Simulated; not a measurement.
# Er2Cr2O8, a composed functional: a self-consistent calculation at fixed positions

Program: an electronic-structure code (development build), plane waves with its own PAW datasets. The cell is strained, with displaced atoms. It was generated, and needn't be a real material.

## Input

Lengths are in Å, energies in eV and positions fractional. Keys for the starting density, mixing and convergence are left out.

```yaml
crystal:
  lattice:
    - [-3.576051, 3.624537, 3.105413]
    - [3.570335, -3.694766, 3.178863]
    - [3.512104, 3.630819, -3.185371]
  atoms:
    - { symbol: Er, position: [0.991748, 0.999832, 0.993535] }
    - { symbol: Er, position: [0.75075, 0.250794, 0.483851] }
    - { symbol: Cr, position: [0.503138, 0.505324, 0.995248] }
    - { symbol: Cr, position: [0.251104, 0.754854, 0.509022] }
    - { symbol: O, position: [0.510491, 0.338348, 0.182575] }
    - { symbol: O, position: [0.078528, 0.397063, 0.316861] }
    - { symbol: O, position: [0.142879, 0.332524, 0.817487] }
    - { symbol: O, position: [0.083321, 0.776536, 0.686318] }
    - { symbol: O, position: [0.235015, 0.916899, 0.316042] }
    - { symbol: O, position: [0.661201, 0.475704, 0.808411] }
    - { symbol: O, position: [0.593436, 0.907191, 0.677094] }
    - { symbol: O, position: [0.664234, 0.848763, 0.181638] }
kpoints:
  mp_grid: { grid: [4, 4, 4], shift: [0.0, 0.5, 0.0] }
magnetization:
  spin_polarized: false
scf:
  occupations: { method: gaussian, width: 0.0865 }
  lower_state_search: "off"
hamiltonian:
  pseudopotentials: { kind: paw }
  xc:
    exchange: { pbe: { weight: 1.0, kappa: 0.777, mu: 0.1107 } }
    correlation: { pbe: { weight: 1.0, beta: 0.0395 } }
basis:
  ecutwfc: 420
```

## Result

- Free energy: -35102.6431 eV per cell, -2925.2203 eV per atom (its zero depends on the PAW datasets)
- Energy extrapolated to zero smearing: -35102.4892 eV per cell
- Valence electrons: 120
- k-points at the start of the run: 32
- Spin: not polarised

Electrons near each atom are the smooth valence density's integral over a sphere (radii in Å: Er 1.40, Cr 1.40, O 0.95). The spheres may overlap, only waves up to 11 Å⁻¹ are summed, and the values aren't ionic charges.

| Atom | Electrons |
|---|---|
| Er 1 | 20.02 |
| Er 2 | 20.02 |
| Cr 3 | 16.34 |
| Cr 4 | 16.36 |
| O 5 | 5.65 |
| O 6 | 5.69 |
| O 7 | 5.65 |
| O 8 | 5.72 |
| O 9 | 5.63 |
| O 10 | 5.70 |
| O 11 | 5.71 |
| O 12 | 5.74 |

Long-wave Fourier components of the smooth valence density, as its integral over the cell times exp(-iG·r), in electrons:

| h k l | d, Å | Re | Im |
|---|---|---|---|
| 1 -1 0 | 5.113 | 0.33 | 0.95 |
| 0 0 1 | 5.022 | -0.15 | -0.08 |
| 0 1 -1 | 4.802 | 6.70 | 4.25 |
| 1 0 -1 | 4.705 | 2.48 | -4.11 |
| 1 0 0 | 4.698 | 4.38 | 5.39 |
| 0 1 0 | 4.695 | 4.86 | -4.19 |
| 1 -1 1 | 3.627 | 59.2 | 3.38 |
| 1 -1 -1 | 3.541 | 57.9 | -0.71 |
| 1 1 -1 | 3.142 | -0.16 | 0.80 |
| 1 -2 1 | 2.910 | -2.60 | -0.44 |
| 0 1 -2 | 2.879 | -5.38 | 1.56 |
| 2 -1 0 | 2.866 | -2.46 | 3.22 |
| 1 -2 0 | 2.864 | -2.05 | 1.58 |
| 2 -1 -1 | 2.846 | 0.38 | -1.12 |

This state isn't known to be the ground state.
